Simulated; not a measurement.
# Rh, a composed functional: a self-consistent calculation at fixed positions

Program: an electronic-structure code (development build), plane waves with its own PAW datasets. The system is an isolated atom, molecule or cluster in a periodic box.

## Input

Lengths are in Å, energies in eV and positions fractional. Keys for the starting density, mixing and convergence are left out.

```yaml
crystal:
  lattice:
    - [9.947147, 0.0, 0.0]
    - [0.0, 10.452136, 0.0]
    - [0.0, 0.0, 9.813123]
  atoms:
    - { symbol: Rh, position: [0.5, 0.5, 0.5], spin: 3.0 }
kpoints:
  mp_grid: { grid: [1, 1, 1], shift: [0, 0, 0] }
magnetization:
  spin_polarized: true
scf:
  occupations: { method: fermi_dirac }
hamiltonian:
  pseudopotentials: { kind: paw }
  xc: { preset: r2scan0, exx: 0.208 }
basis:
  ecutwfc: 500
```

## Result

- Free energy: -6409.5526 eV per cell, -6409.5526 eV per atom (its zero depends on the PAW datasets)
- Energy extrapolated to zero smearing: -6409.5526 eV per cell
- Valence electrons: 17
- k-points at the start of the run: 1
- Spin: collinear
- Total spin moment of the cell: about 3.0 μB

Electrons near each atom are the smooth valence density's integral over a sphere (radii in Å: Rh 1.40). The spheres may overlap, only waves up to 11 Å⁻¹ are summed, and the values aren't ionic charges. The spin moments are the program's own, from other spheres that don't overlap.

| Atom | Electrons | Spin moment, μB |
|---|---|---|
| Rh 1 | 15.61 | 3.00 |

Long-wave Fourier components of the smooth valence density, as its integral over the cell times exp(-iG·r), in electrons:

| h k l | d, Å | Re | Im |
|---|---|---|---|
| 0 1 0 | 10.452 | -16.2 | 0.00 |
| 1 0 0 | 9.947 | -16.2 | 0.00 |
| 0 0 1 | 9.813 | -16.2 | 0.00 |
| 1 1 0 | 7.206 | 15.5 | 0.00 |
| 1 -1 0 | 7.206 | 15.5 | 0.00 |
| 0 1 1 | 7.154 | 15.5 | 0.00 |
| 0 1 -1 | 7.154 | 15.5 | 0.00 |
| 1 0 1 | 6.986 | 15.4 | 0.00 |
| 1 0 -1 | 6.986 | 15.4 | 0.00 |
| 1 1 1 | 5.808 | -14.8 | 0.00 |
| 1 1 -1 | 5.808 | -14.8 | 0.00 |
| 1 -1 1 | 5.808 | -14.8 | 0.00 |
| 1 -1 -1 | 5.808 | -14.8 | 0.00 |
| 0 2 0 | 5.226 | 14.3 | 0.00 |

This state isn't known to be the ground state.
